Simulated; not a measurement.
# PrAu2In, a composed functional: a self-consistent calculation at fixed positions

Program: an electronic-structure code (development build), plane waves with its own PAW datasets. The cell is a known structure type with other elements put in, then strained and with its atoms displaced. It was generated, and needn't be a real material.

## Input

Lengths are in Å, energies in eV and positions fractional. Keys for the starting density, mixing and convergence are left out.

```yaml
crystal:
  lattice:
    - [0.074377, 3.646157, 3.633442]
    - [3.809121, 0.087522, 3.620297]
    - [3.771611, 3.595502, 0.125032]
  atoms:
    - { symbol: Pr, position: [0.9958, 0.915948, 0.061561] }
    - { symbol: Au, position: [0.269659, 0.236765, 0.283963] }
    - { symbol: Au, position: [0.674325, 0.729233, 0.749675] }
    - { symbol: In, position: [0.454667, 0.50594, 0.556698] }
kpoints:
  mp_grid: { grid: [4, 4, 5], shift: [0.5, 0.5, 0.5] }
magnetization:
  spin_polarized: false
scf:
  occupations: { method: fermi_dirac, width: 0.0175 }
  lower_state_search: "off"
hamiltonian:
  pseudopotentials: { kind: paw }
  xc:
    exchange: { pbe: { weight: 1.0, kappa: 0.952, mu: 0.22 } }
    correlation: pbesol
basis:
  ecutwfc: 420
```

## Result

- Free energy: -38901.2759 eV per cell, -9725.3190 eV per atom (its zero depends on the PAW datasets)
- Energy extrapolated to zero smearing: -38901.2661 eV per cell
- Valence electrons: 64
- k-points at the start of the run: 40
- Spin: not polarised

Electrons near each atom are the smooth valence density's integral over a sphere (radii in Å: Pr 1.40, Au 1.40, In 1.40). The spheres may overlap, only waves up to 11 Å⁻¹ are summed, and the values aren't ionic charges.

| Atom | Electrons |
|---|---|
| Pr 1 | 10.47 |
| Au 2 | 17.87 |
| Au 3 | 17.90 |
| In 4 | 11.42 |

Long-wave Fourier components of the smooth valence density, as its integral over the cell times exp(-iG·r), in electrons:

| h k l | d, Å | Re | Im |
|---|---|---|---|
| 1 1 1 | 4.301 | 10.8 | 4.62 |
| 1 0 0 | 4.189 | -9.61 | -4.01 |
| 0 1 0 | 4.161 | -3.29 | 4.35 |
| 0 0 1 | 4.105 | -4.63 | 0.60 |
| 0 1 1 | 3.752 | -12.0 | -2.40 |
| 1 0 1 | 3.575 | -9.47 | -4.84 |
| 1 1 0 | 3.561 | -10.2 | -1.31 |
| 1 2 1 | 2.623 | 27.7 | 7.11 |
| 1 1 2 | 2.600 | 27.6 | -2.62 |
| 1 -1 0 | 2.576 | 29.2 | 1.32 |
| 2 1 1 | 2.573 | 24.7 | 7.16 |
| 1 0 -1 | 2.545 | 27.7 | 10.9 |
| 0 1 -1 | 2.476 | 27.0 | 9.15 |
| 1 2 2 | 2.275 | -10.6 | 2.15 |

This state isn't known to be the ground state.
